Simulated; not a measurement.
# Eu2Ge2Se8Cd2, r2SCAN: a self-consistent calculation at fixed positions

Program: an electronic-structure code (development build), plane waves with its own PAW datasets. The cell is strained, with displaced atoms. It was generated, and needn't be a real material.

## Input

Lengths are in Å, energies in eV and positions fractional. Keys for the starting density, mixing and convergence are left out.

```yaml
crystal:
  lattice:
    - [-10.835109, -0.078758, -0.078138]
    - [-0.014672, -5.382743, 3.391776]
    - [0.063171, 5.355721, 3.348746]
  atoms:
    - { symbol: Eu, position: [0.502058, 0.631828, 0.625076] }
    - { symbol: Eu, position: [0.996315, 0.640499, 0.639325] }
    - { symbol: Ge, position: [0.250292, 0.93418, 0.372516] }
    - { symbol: Ge, position: [0.745065, 0.375845, 0.9412] }
    - { symbol: Se, position: [0.25037, 0.340841, 0.464785] }
    - { symbol: Se, position: [0.75676, 0.461387, 0.337086] }
    - { symbol: Se, position: [0.418958, 0.717839, 0.169756] }
    - { symbol: Se, position: [0.573376, 0.166938, 0.701186] }
    - { symbol: Se, position: [0.074127, 0.703524, 0.166833] }
    - { symbol: Se, position: [0.926874, 0.166448, 0.711791] }
    - { symbol: Se, position: [0.749074, 0.759903, 0.936806] }
    - { symbol: Se, position: [0.242182, 0.930057, 0.747444] }
    - { symbol: Cd, position: [0.24769, 0.366023, 0.028942] }
    - { symbol: Cd, position: [0.749805, 0.038045, 0.384629] }
kpoints:
  mp_grid: { grid: [2, 3, 3], shift: [0.5, 0.5, 0.5] }
magnetization:
  spin_polarized: false
scf:
  occupations: { method: fermi_dirac }
  lower_state_search: standard
hamiltonian:
  pseudopotentials: { kind: paw }
  xc: r2scan
basis:
  ecutwfc: 500
```

## Result

- Free energy: -86526.5326 eV per cell, -6180.4666 eV per atom (its zero depends on the PAW datasets)
- Energy extrapolated to zero smearing: -86526.3684 eV per cell
- Valence electrons: 230
- k-points at the start of the run: 9
- Spin: not polarised

Electrons near each atom are the smooth valence density's integral over a sphere (radii in Å: Eu 1.40, Ge 1.40, Se 1.40, Cd 1.40). The spheres may overlap, only waves up to 11 Å⁻¹ are summed, and the values aren't ionic charges.

| Atom | Electrons |
|---|---|
| Eu 1 | 14.63 |
| Eu 2 | 14.64 |
| Ge 3 | 13.11 |
| Ge 4 | 13.04 |
| Se 5 | 15.06 |
| Se 6 | 15.11 |
| Se 7 | 15.09 |
| Se 8 | 15.05 |
| Se 9 | 15.06 |
| Se 10 | 15.04 |
| Se 11 | 15.08 |
| Se 12 | 15.13 |
| Cd 13 | 18.67 |
| Cd 14 | 18.71 |

Long-wave Fourier components of the smooth valence density, as the integral over the cell of the density times exp(-iG·r), in electrons:

| h k l | d, Å | Re | Im |
|---|---|---|---|
| 1 0 0 | 10.833 | 1.45 | -0.16 |
| 0 1 0 | 5.730 | -10.8 | 7.86 |
| 0 0 1 | 5.688 | -13.8 | 8.40 |
| 2 0 0 | 5.417 | -54.9 | -0.57 |
| 0 1 -1 | 5.369 | -36.2 | -1.28 |
| 1 0 -1 | 5.078 | 12.4 | -1.81 |
| 1 -1 0 | 5.074 | -11.4 | -0.62 |
| 1 1 0 | 5.055 | 10.6 | 0.68 |
| 1 0 1 | 4.995 | -9.22 | -0.02 |
| 1 1 -1 | 4.839 | -17.5 | -1.60 |
| 1 -1 1 | 4.783 | 18.6 | 3.07 |
| 2 0 -1 | 3.962 | -14.4 | -34.0 |
| 2 -1 0 | 3.945 | -10.4 | -33.2 |
| 2 1 0 | 3.927 | -12.1 | 31.6 |

This state isn't known to be the ground state. Spin polarisation was switched off, and a magnetic state may lie much lower.
